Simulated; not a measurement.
# Se4O10, PBE: a self-consistent calculation at fixed positions

Program: an electronic-structure code (development build), plane waves with its own PAW datasets. The cell is a known structure type with other elements put in, then strained and with its atoms displaced. It was generated, and needn't be a real material.

## Input

Lengths are in Å, energies in eV and positions fractional. Keys for the starting density, mixing and convergence are left out.

```yaml
crystal:
  lattice:
    - [-0.03133, 4.318037, 2.87755]
    - [0.067126, -4.32939, 2.895048]
    - [8.883331, -0.093289, -2.830839]
  atoms:
    - { symbol: Se, position: [0.33667, 0.011766, 0.344295] }
    - { symbol: Se, position: [0.689615, 0.990166, 0.631743] }
    - { symbol: Se, position: [0.760207, 0.942656, 0.16499] }
    - { symbol: Se, position: [0.754892, 0.597246, 0.857779] }
    - { symbol: O, position: [0.529082, 0.396119, 0.40392] }
    - { symbol: O, position: [0.97531, 0.188813, 0.617367] }
    - { symbol: O, position: [0.94616, 0.234254, 0.092316] }
    - { symbol: O, position: [0.077919, 0.738664, 0.898922] }
    - { symbol: O, position: [0.425962, 0.807362, 0.225345] }
    - { symbol: O, position: [0.579309, 0.268181, 0.77107] }
    - { symbol: O, position: [0.984966, 0.832964, 0.271525] }
    - { symbol: O, position: [0.587283, 0.702159, 0.726446] }
    - { symbol: O, position: [0.356657, 0.843286, 0.506156] }
    - { symbol: O, position: [0.634458, 0.626066, 0.999798] }
kpoints:
  mp_grid: { grid: [4, 4, 2], shift: [0.5, 0.5, 0.0] }
magnetization:
  spin_polarized: false
scf:
  occupations: { method: fermi_dirac }
  lower_state_search: "off"
hamiltonian:
  pseudopotentials: { kind: paw }
  xc: pbe
basis:
  ecutwfc: 420
```

## Result

- Free energy: -27523.3008 eV per cell, -1965.9501 eV per atom (its zero depends on the PAW datasets)
- Energy extrapolated to zero smearing: -27523.2246 eV per cell
- Valence electrons: 124
- k-points at the start of the run: 16
- Spin: not polarised

Electrons near each atom are the smooth valence density's integral over a sphere (radii in Å: Se 1.40, O 0.95). The spheres may overlap, only waves up to 11 Å⁻¹ are summed, and the values aren't ionic charges.

| Atom | Electrons |
|---|---|
| Se 1 | 17.10 |
| Se 2 | 17.45 |
| Se 3 | 16.50 |
| Se 4 | 19.50 |
| O 5 | 5.50 |
| O 6 | 5.92 |
| O 7 | 5.55 |
| O 8 | 5.96 |
| O 9 | 5.86 |
| O 10 | 5.86 |
| O 11 | 5.97 |
| O 12 | 5.90 |
| O 13 | 5.77 |
| O 14 | 5.96 |

Long-wave Fourier components of the smooth valence density, as its integral over the cell times exp(-iG·r), in electrons:

| h k l | d, Å | Re | Im |
|---|---|---|---|
| 0 0 1 | 8.899 | -0.92 | -1.47 |
| 0 1 0 | 4.669 | 26.7 | 21.0 |
| 1 0 -1 | 4.630 | 35.9 | 20.0 |
| 1 0 0 | 4.625 | -16.0 | 30.9 |
| 0 1 -1 | 4.616 | -22.3 | 34.1 |
| 0 0 2 | 4.449 | -18.3 | -0.57 |
| 1 -1 0 | 4.323 | 4.16 | 1.68 |
| 1 -1 -1 | 3.923 | 13.2 | -6.04 |
| 1 -1 1 | 3.854 | 14.1 | -0.05 |
| 0 1 1 | 3.778 | -17.6 | -10.9 |
| 1 0 -2 | 3.732 | -16.4 | -0.05 |
| 1 0 1 | 3.724 | -6.20 | 15.3 |
| 0 1 -2 | 3.695 | -3.39 | 20.2 |
| 1 -1 -2 | 3.136 | -58.3 | -0.12 |

This state isn't known to be the ground state.
